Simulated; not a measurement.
# Sr2SbMnO6, a composed functional: a self-consistent calculation at fixed positions

Program: an electronic-structure code (development build), plane waves with its own PAW datasets. The cell is strained, with displaced atoms. It was generated, and needn't be a real material.

## Input

Lengths are in Å, energies in eV and positions fractional. Keys for the starting density, mixing and convergence are left out.

```yaml
crystal:
  lattice:
    - [0.11551, 5.441358, -0.11316]
    - [5.815917, 0.11551, -0.192291]
    - [3.105582, 2.860744, -4.131065]
  atoms:
    - { symbol: Sr, position: [0.247873, 0.760914, 0.491771] }
    - { symbol: Sr, position: [0.763538, 0.244339, 0.485893] }
    - { symbol: Sb, position: [0.994811, 0.985504, 0.035127] }
    - { symbol: Mn, position: [0.462895, 0.485907, 0.016815] }
    - { symbol: O, position: [0.767985, 0.735105, 0.46811] }
    - { symbol: O, position: [0.228346, 0.249994, 0.54257] }
    - { symbol: O, position: [0.284746, 0.266303, 0.97772] }
    - { symbol: O, position: [0.270859, 0.812106, 0.914946] }
    - { symbol: O, position: [0.816935, 0.803026, 0.955557] }
    - { symbol: O, position: [0.815874, 0.302554, 0.933555] }
kpoints:
  mp_grid: { grid: [4, 4, 5], shift: [0.5, 0.0, 0.0] }
magnetization:
  spin_polarized: false
scf:
  occupations: { method: fermi_dirac }
  lower_state_search: "off"
hamiltonian:
  pseudopotentials: { kind: paw }
  xc:
    exchange: { pbe: { weight: 1.0, kappa: 0.911, mu: 0.2318 } }
    correlation: { pbe: { weight: 1.0, beta: 0.0876 } }
basis:
  ecutwfc: 420
```

## Result

- Free energy: -20893.3450 eV per cell, -2089.3345 eV per atom (its zero depends on the PAW datasets)
- Energy extrapolated to zero smearing: -20893.1853 eV per cell
- Valence electrons: 86
- k-points at the start of the run: 40
- Spin: not polarised

Electrons near each atom are the smooth valence density's integral over a sphere (radii in Å: Sr 1.40, Sb 1.40, Mn 1.40, O 0.95). The spheres may overlap, only waves up to 11 Å⁻¹ are summed, and the values aren't ionic charges.

| Atom | Electrons |
|---|---|
| Sr 1 | 8.07 |
| Sr 2 | 8.05 |
| Sb 3 | 15.05 |
| Mn 4 | 14.75 |
| O 5 | 5.89 |
| O 6 | 5.71 |
| O 7 | 5.75 |
| O 8 | 5.81 |
| O 9 | 5.78 |
| O 10 | 5.71 |

Long-wave Fourier components of the smooth valence density, as the integral over the cell of the density times exp(-iG·r), in electrons:

| h k l | d, Å | Re | Im |
|---|---|---|---|
| 0 1 1 | 4.841 | 1.10 | -1.23 |
| 1 0 1 | 4.569 | 2.00 | -3.17 |
| 0 1 0 | 4.542 | 0.57 | -0.49 |
| 1 0 0 | 4.404 | 3.65 | -3.17 |
| 1 1 1 | 4.046 | 20.4 | 3.29 |
| 0 0 1 | 3.969 | 19.0 | 2.82 |
| 1 -1 0 | 3.892 | 20.2 | -0.96 |
| 1 1 2 | 2.948 | 18.4 | 3.08 |
| 0 2 1 | 2.901 | 18.6 | 5.38 |
| 1 -1 -1 | 2.802 | 18.4 | 3.77 |
| 1 -1 1 | 2.756 | 18.8 | -4.46 |
| 1 1 0 | 2.732 | 16.6 | 2.49 |
| 2 0 1 | 2.717 | 18.0 | 6.15 |
| 1 2 2 | 2.532 | -0.63 | -2.85 |

This state isn't known to be the ground state. Spin polarisation was switched off, and a magnetic state may lie much lower.
